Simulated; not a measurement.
# Br8Li6Co, r2SCAN +U: a self-consistent calculation at fixed positions

Program: an electronic-structure code (development build), plane waves with its own PAW datasets. The cell is a known structure type with other elements put in, at an estimated volume. It was generated, and needn't be a real material.

## Input

Lengths are in Å, energies in eV and positions fractional. Keys for the starting density, mixing and convergence are left out.

```yaml
crystal:
  lattice:
    - [0.0, 5.425816, 5.425816]
    - [5.425816, 0.0, 5.425816]
    - [5.425816, 5.425816, 0.0]
  atoms:
    - { symbol: Br, position: [0.757, 0.243, 0.243] }
    - { symbol: Br, position: [0.243, 0.757, 0.243] }
    - { symbol: Br, position: [0.243, 0.757, 0.757] }
    - { symbol: Br, position: [0.757, 0.243, 0.757] }
    - { symbol: Br, position: [0.243, 0.243, 0.757] }
    - { symbol: Br, position: [0.757, 0.757, 0.243] }
    - { symbol: Br, position: [0.25, 0.25, 0.25] }
    - { symbol: Br, position: [0.75, 0.75, 0.75] }
    - { symbol: Li, position: [0.5, 0.0, 0.0] }
    - { symbol: Li, position: [0.5, 0.0, 0.5] }
    - { symbol: Li, position: [0.0, 0.5, 0.5] }
    - { symbol: Li, position: [0.0, 0.5, 0.0] }
    - { symbol: Li, position: [0.5, 0.5, 0.0] }
    - { symbol: Li, position: [0.0, 0.0, 0.5] }
    - { symbol: Co, position: [0.0, 0.0, 0.0] }
kpoints:
  mp_grid: { grid: [3, 3, 3], shift: [0.0, 0.0, 0.0] }
magnetization:
  spin_polarized: false
scf:
  occupations: { method: fermi_dirac }
  lower_state_search: "off"
hamiltonian:
  pseudopotentials: { kind: paw }
  xc: r2scan
  hubbard: { projectors: atomic, sites: [{ species: Co, l: d, u_eff: 5.73 }] }
basis:
  ecutwfc: 500
```

## Result

- Free energy: -28723.4904 eV per cell, -1914.8994 eV per atom (its zero depends on the PAW datasets)
- Energy extrapolated to zero smearing: -28723.3949 eV per cell
- Valence electrons: 91
- k-points at the start of the run: 4
- Spin: not polarised

Electrons near each atom are the smooth valence density's integral over a sphere (radii in Å: Br 1.40, Li 1.40, Co 1.39). The spheres may overlap, only waves up to 11 Å⁻¹ are summed, and the values aren't ionic charges.

| Atom | Electrons |
|---|---|
| Br 1 | 6.15 |
| Br 2 | 6.15 |
| Br 3 | 6.15 |
| Br 4 | 6.15 |
| Br 5 | 6.15 |
| Br 6 | 6.15 |
| Br 7 | 6.19 |
| Br 8 | 6.19 |
| Li 9 | 2.56 |
| Li 10 | 2.56 |
| Li 11 | 2.56 |
| Li 12 | 2.56 |
| Li 13 | 2.56 |
| Li 14 | 2.56 |
| Co 15 | 16.09 |

Eigenvalues of the Hubbard occupation matrices (for one spin):

- Co 15 3d: 0.47 0.47 1.00 1.00 1.00

Long-wave Fourier components of the smooth valence density, as its integral over the cell times exp(-iG·r), in electrons:

| h k l | d, Å | Re | Im |
|---|---|---|---|
| 0 0 1 | 6.265 | 17.1 | 0.00 |
| 0 1 0 | 6.265 | 17.1 | 0.00 |
| 1 0 0 | 6.265 | 17.1 | 0.00 |
| 1 1 1 | 6.265 | 17.1 | 0.00 |
| 0 1 1 | 5.426 | 10.5 | 0.00 |
| 1 0 1 | 5.426 | 10.5 | 0.00 |
| 1 1 0 | 5.426 | 10.5 | 0.00 |
| 0 1 -1 | 3.837 | 9.90 | 0.00 |
| 1 0 -1 | 3.837 | 9.90 | 0.00 |
| 1 1 2 | 3.837 | 9.90 | 0.00 |
| 1 2 1 | 3.837 | 9.90 | 0.00 |
| 1 -1 0 | 3.837 | 9.90 | 0.00 |
| 2 1 1 | 3.837 | 9.90 | 0.00 |
| 0 2 1 | 3.272 | 12.7 | 0.00 |

A later search on this cell and these settings reached a state 21 meV per atom lower, so the state above isn't the ground state.
